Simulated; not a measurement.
# NbNaS2, r2SCAN0: a self-consistent calculation at fixed positions

Program: an electronic-structure code (development build), plane waves with its own PAW datasets. The cell is a known structure type with other elements put in, then strained and with its atoms displaced. It was generated, and needn't be a real material.

## Input

Lengths are in Å, energies in eV and positions fractional. Keys for the starting density, mixing and convergence are left out.

```yaml
crystal:
  lattice:
    - [1.805381, 3.096971, -0.020979]
    - [-1.779997, 3.082316, 0.018663]
    - [-1.866851, 1.019906, 6.967702]
  atoms:
    - { symbol: Nb, position: [0.995926, 0.057104, 0.002969], spin: 1.0 }
    - { symbol: Na, position: [0.446965, 0.105397, 0.460269] }
    - { symbol: S, position: [0.355463, 0.335962, 0.860324] }
    - { symbol: S, position: [0.668965, 0.56164, 0.161241] }
kpoints:
  mp_grid: { grid: [4, 4, 2], shift: [0, 0, 0] }
magnetization:
  spin_polarized: true
scf:
  occupations: { method: gaussian, width: 0.0603 }
hamiltonian:
  pseudopotentials: { kind: paw }
  xc: r2scan0
basis:
  ecutwfc: 500
```

## Result

The hybrid ran on the mesh above. Its free energy and density were then corrected to a 6×6×3 mesh, by adding the change that an r2SCAN run showed between the two meshes.

- Free energy: -7863.0534 eV per cell, -1965.7634 eV per atom (its zero depends on the PAW datasets)
- Valence electrons: 34
- k-points at the start of the run: 20
- Spin: collinear
- Total spin moment of the cell: about 0.4 μB

Electrons near each atom are the smooth valence density's integral over a sphere (radii in Å: Nb 1.40, Na 1.40, S 1.32). The spheres may overlap, only waves up to 11 Å⁻¹ are summed, and the values aren't ionic charges. The spin moments are the program's own, from other spheres that don't overlap.

| Atom | Electrons | Spin moment, μB |
|---|---|---|
| Nb 1 | 12.35 | 0.26 |
| Na 2 | 8.21 | 0.00 |
| S 3 | 6.05 | -0.01 |
| S 4 | 5.90 | 0.02 |

Long-wave Fourier components of the smooth valence density, as the integral over the cell of the density times exp(-iG·r), in electrons:

| h k l | d, Å | Re | Im |
|---|---|---|---|
| 0 0 1 | 6.947 | 9.41 | -2.68 |
| 0 0 2 | 3.474 | 11.8 | 3.39 |
| 1 0 0 | 3.069 | -2.43 | -1.74 |
| 0 1 1 | 3.065 | 0.83 | 0.21 |
| 1 1 0 | 3.056 | -0.40 | -0.36 |
| 1 0 -1 | 2.998 | 8.06 | 0.89 |
| 1 1 1 | 2.962 | 8.38 | -3.74 |
| 0 1 0 | 2.947 | 7.72 | -7.81 |
| 0 1 2 | 2.680 | 15.4 | -2.71 |
| 1 1 -1 | 2.658 | 13.9 | -4.34 |
| 1 0 1 | 2.649 | 12.5 | 3.29 |
| 1 0 -2 | 2.517 | -2.88 | 1.21 |
| 1 1 2 | 2.481 | -4.27 | -3.41 |
| 0 1 -1 | 2.460 | -1.84 | 1.62 |

This state isn't known to be the ground state. The atoms' spin moments are those before the correction to the finer mesh.
